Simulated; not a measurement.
# Rh4SnGe3, PBE with spin-orbit coupling: a self-consistent calculation at fixed positions

Program: an electronic-structure code (development build), plane waves with its own PAW datasets. The cell is a crystal's, with a point defect. It was generated, and needn't be a real material.

## Input

Lengths are in Å, energies in eV and positions fractional. Keys for the starting density, mixing and convergence are left out.

```yaml
crystal:
  lattice:
    - [6.701686, 0.106064, 0.177226]
    - [0.093297, 5.652917, -0.025126]
    - [0.088887, -0.014326, 3.58008]
  atoms:
    - { symbol: Rh, position: [0.192124, 0.022995, 0.264737] }
    - { symbol: Rh, position: [0.815969, 0.001554, 0.717866] }
    - { symbol: Rh, position: [0.708408, 0.489196, 0.674891] }
    - { symbol: Rh, position: [0.319266, 0.476198, 0.221366] }
    - { symbol: Sn, position: [0.567922, 0.201106, 0.274786] }
    - { symbol: Ge, position: [0.438222, 0.820625, 0.774] }
    - { symbol: Ge, position: [0.066031, 0.306224, 0.765692] }
    - { symbol: Ge, position: [0.963957, 0.695205, 0.287709] }
kpoints:
  mp_grid: { grid: [3, 3, 5], shift: [0.0, 0.0, 0.5] }
magnetization:
  noncollinear: true
  spin_orbit: true
scf:
  occupations: { method: cold, width: 0.1534 }
hamiltonian:
  pseudopotentials: { kind: paw_fr }
  xc: pbe
basis:
  ecutwfc: 420
```

## Result

- Free energy: -44532.0734 eV per cell, -5566.5092 eV per atom (its zero depends on the PAW datasets)
- Energy extrapolated to zero smearing: -44532.0808 eV per cell
- Valence electrons: 124
- k-points at the start of the run: 23
- Spin: spinor wavefunctions, with every site's spin moment under 0.01 μB

Electrons near each atom are the smooth valence density's integral over a sphere (radii in Å: Rh 1.40, Sn 1.40, Ge 1.40). The spheres may overlap, only waves up to 11 Å⁻¹ are summed, and the values aren't ionic charges.

| Atom | Electrons |
|---|---|
| Rh 1 | 16.41 |
| Rh 2 | 16.35 |
| Rh 3 | 16.42 |
| Rh 4 | 16.48 |
| Sn 5 | 12.79 |
| Ge 6 | 12.91 |
| Ge 7 | 13.11 |
| Ge 8 | 13.04 |

Long-wave Fourier components of the smooth valence density, as its integral over the cell times exp(-iG·r), in electrons:

| h k l | d, Å | Re | Im |
|---|---|---|---|
| 1 0 0 | 6.692 | 2.32 | -1.39 |
| 0 1 0 | 5.651 | 0.43 | -5.49 |
| 1 1 0 | 4.389 | 3.23 | -0.29 |
| 1 -1 0 | 4.250 | 5.83 | -1.36 |
| 0 0 1 | 3.576 | -8.27 | 0.10 |
| 2 0 0 | 3.346 | -5.10 | 1.34 |
| 1 0 1 | 3.224 | -29.5 | -9.23 |
| 1 0 -1 | 3.089 | 23.8 | -10.4 |
| 0 1 -1 | 3.035 | 1.39 | -2.66 |
| 0 1 1 | 3.009 | -0.30 | 2.08 |
| 2 1 0 | 2.921 | -21.8 | 6.15 |
| 2 -1 0 | 2.839 | 22.0 | -5.70 |
| 0 2 0 | 2.825 | 13.2 | 4.24 |
| 1 1 1 | 2.809 | 28.3 | -0.85 |

This state isn't known to be the ground state.
